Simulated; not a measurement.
# Cd2Ni6N2, PBE: a self-consistent calculation at fixed positions

Program: an electronic-structure code (development build), plane waves with its own PAW datasets. The cell is disordered. It was generated, and needn't be a real material.

## Input

Lengths are in Å, energies in eV and positions fractional. Keys for the starting density, mixing and convergence are left out.

```yaml
crystal:
  lattice:
    - [5.41559, 0.350588, 1.433956]
    - [0.760023, 4.705692, 0.484579]
    - [0.925449, -0.952677, 4.913113]
  atoms:
    - { symbol: Cd, position: [0.249932, 0.015389, 0.042162] }
    - { symbol: Cd, position: [0.816895, 0.89071, 0.071864] }
    - { symbol: Ni, position: [0.66059, 0.154538, 0.743546] }
    - { symbol: Ni, position: [0.543547, 0.749117, 0.533344] }
    - { symbol: Ni, position: [0.944131, 0.62082, 0.580342] }
    - { symbol: Ni, position: [0.127587, 0.014516, 0.566515] }
    - { symbol: Ni, position: [0.353094, 0.362609, 0.569616] }
    - { symbol: Ni, position: [0.49103, 0.550018, 0.130828] }
    - { symbol: "N", position: [0.901301, 0.366756, 0.894729] }
    - { symbol: "N", position: [0.792749, 0.324076, 0.363574] }
kpoints:
  mp_grid: { grid: [4, 4, 4], shift: [0.0, 0.5, 0.0] }
magnetization:
  spin_polarized: false
scf:
  occupations: { method: fermi_dirac }
  lower_state_search: "off"
hamiltonian:
  pseudopotentials: { kind: paw }
  xc: pbe
basis:
  ecutwfc: 420
```

## Result

- Free energy: -52308.1007 eV per cell, -5230.8101 eV per atom (its zero depends on the PAW datasets)
- Energy extrapolated to zero smearing: -52307.9190 eV per cell
- Valence electrons: 158
- k-points at the start of the run: 32
- Spin: not polarised

Electrons near each atom are the smooth valence density's integral over a sphere (radii in Å: Cd 1.40, Ni 1.38, N 1.02). The spheres may overlap, only waves up to 11 Å⁻¹ are summed, and the values aren't ionic charges.

| Atom | Electrons |
|---|---|
| Cd 1 | 19.06 |
| Cd 2 | 19.08 |
| Ni 3 | 18.12 |
| Ni 4 | 18.06 |
| Ni 5 | 17.88 |
| Ni 6 | 18.05 |
| Ni 7 | 17.83 |
| Ni 8 | 17.78 |
| N 9 | 4.66 |
| N 10 | 4.60 |

Long-wave Fourier components of the smooth valence density, as its integral over the cell times exp(-iG·r), in electrons:

| h k l | d, Å | Re | Im |
|---|---|---|---|
| 1 0 0 | 4.899 | -12.0 | 3.27 |
| 0 1 0 | 4.578 | 12.5 | 7.20 |
| 0 0 1 | 4.569 | -16.4 | 16.0 |
| 1 0 1 | 4.451 | -5.61 | 14.4 |
| 1 1 0 | 3.967 | 5.85 | -2.56 |
| 0 1 -1 | 3.563 | 2.98 | -7.28 |
| 1 1 1 | 3.349 | -2.34 | -9.03 |
| 1 -1 1 | 3.055 | 8.56 | -18.3 |
| 0 1 1 | 2.982 | 30.9 | 4.59 |
| 1 -1 0 | 2.946 | 27.2 | -8.85 |
| 1 0 -1 | 2.788 | 1.33 | 2.46 |
| 1 1 -1 | 2.735 | 24.5 | 9.02 |
| 2 0 1 | 2.708 | -10.4 | 10.8 |
| 2 1 1 | 2.589 | -22.6 | 9.94 |

This state isn't known to be the ground state.
